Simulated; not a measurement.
# Rb4Cu2Cl8, PBE: a self-consistent calculation at fixed positions

Program: an electronic-structure code (development build), plane waves with its own PAW datasets. The cell is a slab in vacuum. It was generated, and needn't be a real material.

## Input

Lengths are in Å, energies in eV and positions fractional. Keys for the starting density, mixing and convergence are left out.

```yaml
crystal:
  lattice:
    - [10.940556, 0.0, 0.0]
    - [2.146717, 6.692896, 0.0]
    - [0.0, 0.0, 21.48740477]
  atoms:
    - { symbol: Rb, position: [0.67778, 0.662639, 0.41387433] }
    - { symbol: Rb, position: [0.179336, 0.906239, 0.42385791] }
    - { symbol: Rb, position: [0.993873, 0.474551, 0.53289449] }
    - { symbol: Rb, position: [0.469704, 0.250254, 0.53121012] }
    - { symbol: Cu, position: [0.830738, 0.093506, 0.47571253] }
    - { symbol: Cu, position: [0.644998, 0.672431, 0.59471082] }
    - { symbol: Cl, position: [0.711149, 0.35237, 0.53117184] }
    - { symbol: Cl, position: [0.947872, 0.282134, 0.40528918] }
    - { symbol: Cl, position: [0.922347, 0.819612, 0.42117041] }
    - { symbol: Cl, position: [0.715498, 0.862777, 0.54229057] }
    - { symbol: Cl, position: [0.017653, 0.971356, 0.54070854] }
    - { symbol: Cl, position: [0.432486, 0.790964, 0.51743514] }
    - { symbol: Cl, position: [0.64264, 0.17176, 0.40535871] }
    - { symbol: Cl, position: [0.217851, 0.416976, 0.42408135] }
kpoints:
  mp_grid: { grid: [2, 3, 1], shift: [0.0, 0.5, 0.0] }
magnetization:
  spin_polarized: false
scf:
  occupations: { method: fermi_dirac }
hamiltonian:
  pseudopotentials: { kind: paw }
  xc: pbe
basis:
  ecutwfc: 420
efield:
  axis: 3
  dipole_correction: true
  amplitude: -0.251
```

## Result

- Free energy: -34970.6948 eV per cell, -2497.9068 eV per atom (its zero depends on the PAW datasets)
- Energy extrapolated to zero smearing: -34970.5581 eV per cell
- Valence electrons: 130
- k-points at the start of the run: 4
- Spin: not polarised

Electrons near each atom are the smooth valence density's integral over a sphere (radii in Å: Rb 1.40, Cu 1.40, Cl 1.28). The spheres may overlap, only waves up to 11 Å⁻¹ are summed, and the values aren't ionic charges.

| Atom | Electrons |
|---|---|
| Rb 1 | 7.45 |
| Rb 2 | 7.48 |
| Rb 3 | 7.46 |
| Rb 4 | 7.46 |
| Cu 5 | 18.50 |
| Cu 6 | 18.36 |
| Cl 7 | 6.27 |
| Cl 8 | 6.15 |
| Cl 9 | 6.21 |
| Cl 10 | 6.32 |
| Cl 11 | 6.19 |
| Cl 12 | 6.16 |
| Cl 13 | 6.14 |
| Cl 14 | 6.11 |

Long-wave Fourier components of the smooth valence density, as its integral over the cell times exp(-iG·r), in electrons:

| h k l | d, Å | Re | Im |
|---|---|---|---|
| 0 0 1 | 21.487 | -118 | -5.95 |
| 0 0 2 | 10.744 | 85.4 | 8.80 |
| 1 0 0 | 10.418 | 4.77 | 42.8 |
| 1 0 1 | 9.374 | -10.2 | -49.9 |
| 1 0 -1 | 9.374 | -0.22 | -26.8 |
| 1 0 2 | 7.479 | 14.7 | 46.3 |
| 1 0 -2 | 7.479 | -2.08 | 7.34 |
| 0 0 3 | 7.162 | -44.4 | -7.23 |
| 0 1 0 | 6.693 | 8.51 | 5.49 |
| 1 1 0 | 6.626 | 8.54 | -6.96 |
| 0 1 1 | 6.390 | -19.5 | -9.92 |
| 0 1 -1 | 6.390 | 0.77 | 3.31 |
| 1 1 1 | 6.332 | 0.05 | -2.96 |
| 1 1 -1 | 6.332 | -18.9 | 11.7 |

This state isn't known to be the ground state.
